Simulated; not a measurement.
# SiY2C2, r2SCAN: a self-consistent calculation at fixed positions

Program: an electronic-structure code (development build), plane waves with its own PAW datasets. The cell is a known structure type with other elements put in, then strained and with its atoms displaced. It was generated, and needn't be a real material.

## Input

Lengths are in Å, energies in eV and positions fractional. Keys for the starting density, mixing and convergence are left out.

```yaml
crystal:
  lattice:
    - [-0.003669, 3.689083, -0.008505]
    - [3.691836, -0.003669, 0.001219]
    - [1.842128, 1.856354, -5.92326]
  atoms:
    - { symbol: Si, position: [0.999241, 0.024898, 0.014359] }
    - { symbol: "Y", position: [0.35885, 0.38864, 0.297372] }
    - { symbol: "Y", position: [0.656137, 0.633654, 0.691528] }
    - { symbol: C, position: [0.129288, 0.120235, 0.754154] }
    - { symbol: C, position: [0.895705, 0.856352, 0.284754] }
kpoints:
  mp_grid: { grid: [5, 5, 3], shift: [0.5, 0.0, 0.0] }
magnetization:
  spin_polarized: false
scf:
  occupations: { method: fermi_dirac, width: 0.0427 }
  lower_state_search: "off"
hamiltonian:
  pseudopotentials: { kind: paw }
  xc: r2scan
basis:
  ecutwfc: 500
```

## Result

- Free energy: -8862.4111 eV per cell, -1772.4822 eV per atom (its zero depends on the PAW datasets)
- Energy extrapolated to zero smearing: -8862.4095 eV per cell
- Valence electrons: 34
- k-points at the start of the run: 38
- Spin: not polarised

Electrons near each atom are the smooth valence density's integral over a sphere (radii in Å: Si 1.40, Y 1.40, C 1.06). The spheres may overlap, only waves up to 11 Å⁻¹ are summed, and the values aren't ionic charges.

| Atom | Electrons |
|---|---|
| Si 1 | 5.11 |
| Y 2 | 8.93 |
| Y 3 | 8.92 |
| C 4 | 4.07 |
| C 5 | 4.07 |

Long-wave Fourier components of the smooth valence density, as its integral over the cell times exp(-iG·r), in electrons:

| h k l | d, Å | Re | Im |
|---|---|---|---|
| 0 0 1 | 5.920 | -3.57 | -0.35 |
| 1 0 1 | 3.527 | -2.09 | -0.72 |
| 0 1 0 | 3.525 | -3.45 | 0.63 |
| 0 1 1 | 3.524 | 0.14 | -0.42 |
| 1 0 0 | 3.517 | -1.49 | 0.02 |
| 0 0 2 | 2.960 | -11.9 | 0.48 |
| 1 0 2 | 2.701 | 6.03 | 1.32 |
| 0 1 -1 | 2.697 | 5.44 | -1.67 |
| 0 1 2 | 2.695 | 6.34 | 0.33 |
| 1 0 -1 | 2.689 | 6.20 | -0.78 |
| 1 -1 0 | 2.612 | 13.5 | -0.41 |
| 1 1 1 | 2.607 | 13.5 | -1.38 |
| 1 -1 1 | 2.393 | -1.58 | 0.12 |
| 1 1 2 | 2.388 | -4.21 | 0.25 |

This state isn't known to be the ground state.
